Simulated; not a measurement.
# F6PtMn, r2SCAN: a self-consistent calculation at fixed positions

Program: an electronic-structure code (development build), plane waves with its own PAW datasets. The cell is strained, with displaced atoms. It was generated, and needn't be a real material.

## Input

Lengths are in Å, energies in eV and positions fractional. Keys for the starting density, mixing and convergence are left out.

```yaml
crystal:
  lattice:
    - [5.114735, -0.094063, 0.0914]
    - [-2.638828, 4.509459, -0.102944]
    - [0.139482, -3.036547, 4.74804]
  atoms:
    - { symbol: F, position: [0.287708, 0.905521, 0.747936] }
    - { symbol: F, position: [0.860975, 0.097828, 0.721833] }
    - { symbol: F, position: [0.631053, 0.509234, 0.75187] }
    - { symbol: F, position: [0.762749, 0.146361, 0.236648] }
    - { symbol: F, position: [0.140239, 0.896644, 0.256444] }
    - { symbol: F, position: [0.366931, 0.489039, 0.260066] }
    - { symbol: Pt, position: [0.958512, 0.974709, 0.966709] }
    - { symbol: Mn, position: [0.495701, 0.013069, 0.508115] }
kpoints:
  mp_grid: { grid: [4, 5, 4], shift: [0.0, 0.0, 0.0] }
magnetization:
  spin_polarized: false
scf:
  occupations: { method: fermi_dirac, width: 0.012 }
  lower_state_search: "off"
hamiltonian:
  pseudopotentials: { kind: paw }
  xc: r2scan
basis:
  ecutwfc: 500
```

## Result

- Free energy: -21293.9873 eV per cell, -2661.7484 eV per atom (its zero depends on the PAW datasets)
- Energy extrapolated to zero smearing: -21293.9811 eV per cell
- Valence electrons: 75
- k-points at the start of the run: 42
- Spin: not polarised

Electrons near each atom are the smooth valence density's integral over a sphere (radii in Å: F 0.96, Pt 1.40, Mn 1.40). The spheres may overlap, only waves up to 11 Å⁻¹ are summed, and the values aren't ionic charges.

| Atom | Electrons |
|---|---|
| F 1 | 6.75 |
| F 2 | 6.73 |
| F 3 | 6.86 |
| F 4 | 6.76 |
| F 5 | 6.68 |
| F 6 | 6.69 |
| Pt 7 | 17.37 |
| Mn 8 | 14.86 |

Long-wave Fourier components of the smooth valence density, as its integral over the cell times exp(-iG·r), in electrons:

| h k l | d, Å | Re | Im |
|---|---|---|---|
| 0 0 1 | 4.707 | 0.11 | 3.36 |
| 0 1 -1 | 4.283 | 2.79 | -1.73 |
| 1 -1 0 | 4.238 | 1.94 | 0.00 |
| 1 0 0 | 4.193 | -0.44 | 3.08 |
| 1 -1 1 | 3.874 | 27.4 | 4.06 |
| 0 1 0 | 3.728 | 29.9 | -0.26 |
| 1 0 -1 | 3.684 | 29.2 | 3.78 |
| 0 1 -2 | 2.802 | 16.1 | 1.12 |
| 1 0 1 | 2.769 | 12.6 | 2.80 |
| 1 -1 -1 | 2.721 | 14.8 | -0.38 |
| 1 -2 1 | 2.611 | 3.87 | 2.65 |
| 2 -1 0 | 2.555 | 4.72 | 5.61 |
| 1 1 -1 | 2.530 | 4.59 | 4.08 |
| 1 -1 2 | 2.441 | 0.25 | 5.77 |

This state isn't known to be the ground state.
